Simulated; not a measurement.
# O2Sb4Ba4Mn4, PBE: a self-consistent calculation at fixed positions

Program: an electronic-structure code (development build), plane waves with its own PAW datasets. The cell is strained, with displaced atoms. It was generated, and needn't be a real material.

## Input

Lengths are in Å, energies in eV and positions fractional. Keys for the starting density, mixing and convergence are left out.

```yaml
crystal:
  lattice:
    - [4.709158, -0.011478, -0.031266]
    - [-2.364519, 4.024499, 0.024619]
    - [-0.133028, 0.044148, 19.961449]
  atoms:
    - { symbol: O, position: [0.334299, 0.661052, 0.754075] }
    - { symbol: O, position: [0.659446, 0.324088, 0.247554] }
    - { symbol: Sb, position: [0.319988, 0.662117, 0.379895] }
    - { symbol: Sb, position: [0.663572, 0.332848, 0.885714] }
    - { symbol: Sb, position: [0.334609, 0.67204, 0.110837] }
    - { symbol: Sb, position: [0.676336, 0.342755, 0.614521] }
    - { symbol: Ba, position: [0.005364, 0.997589, 0.248453] }
    - { symbol: Ba, position: [0.997702, 0.009343, 0.749542] }
    - { symbol: Ba, position: [0.00164, 0.99778, 0.000429] }
    - { symbol: Ba, position: [0.993647, 0.001211, 0.50353] }
    - { symbol: Mn, position: [0.335468, 0.668303, 0.646857] }
    - { symbol: Mn, position: [0.675541, 0.32871, 0.149736] }
    - { symbol: Mn, position: [0.336954, 0.684062, 0.854176] }
    - { symbol: Mn, position: [0.673977, 0.333329, 0.351597] }
kpoints:
  mp_grid: { grid: [5, 5, 1], shift: [0.0, 0.5, 0.0] }
magnetization:
  spin_polarized: false
scf:
  occupations: { method: gaussian, width: 0.2588 }
  lower_state_search: "off"
hamiltonian:
  pseudopotentials: { kind: paw }
  xc: pbe
basis:
  ecutwfc: 420
```

## Result

- Free energy: -66468.3966 eV per cell, -4747.7426 eV per atom (its zero depends on the PAW datasets)
- Energy extrapolated to zero smearing: -66467.9409 eV per cell
- Valence electrons: 172
- k-points at the start of the run: 13
- Spin: not polarised

Electrons near each atom are the smooth valence density's integral over a sphere (radii in Å: O 0.95, Sb 1.40, Ba 1.40, Mn 1.40). The spheres may overlap, only waves up to 11 Å⁻¹ are summed, and the values aren't ionic charges.

| Atom | Electrons |
|---|---|
| O 1 | 5.58 |
| O 2 | 5.60 |
| Sb 3 | 13.15 |
| Sb 4 | 13.15 |
| Sb 5 | 13.14 |
| Sb 6 | 13.17 |
| Ba 7 | 7.42 |
| Ba 8 | 7.41 |
| Ba 9 | 7.37 |
| Ba 10 | 7.36 |
| Mn 11 | 14.20 |
| Mn 12 | 14.35 |
| Mn 13 | 14.31 |
| Mn 14 | 14.26 |

Long-wave Fourier components of the smooth valence density, as its integral over the cell times exp(-iG·r), in electrons:

| h k l | d, Å | Re | Im |
|---|---|---|---|
| 0 0 1 | 19.960 | 0.88 | -0.26 |
| 0 0 2 | 9.980 | -20.8 | -0.24 |
| 0 0 3 | 6.653 | 1.12 | 2.17 |
| 0 0 4 | 4.990 | -53.9 | -2.57 |
| 1 -1 0 | 4.072 | -32.8 | 0.16 |
| 1 0 0 | 4.054 | -28.4 | 0.57 |
| 0 1 0 | 4.019 | -28.8 | 0.41 |
| 1 -1 -1 | 4.000 | 16.3 | -1.51 |
| 0 0 5 | 3.992 | -0.11 | 1.22 |
| 1 0 -1 | 3.980 | -18.2 | 0.26 |
| 1 -1 1 | 3.979 | -17.8 | 1.51 |
| 1 0 1 | 3.966 | 15.2 | -1.67 |
| 0 1 1 | 3.943 | -16.3 | 1.09 |
| 0 1 -1 | 3.936 | 19.2 | 0.60 |

This state isn't known to be the ground state.
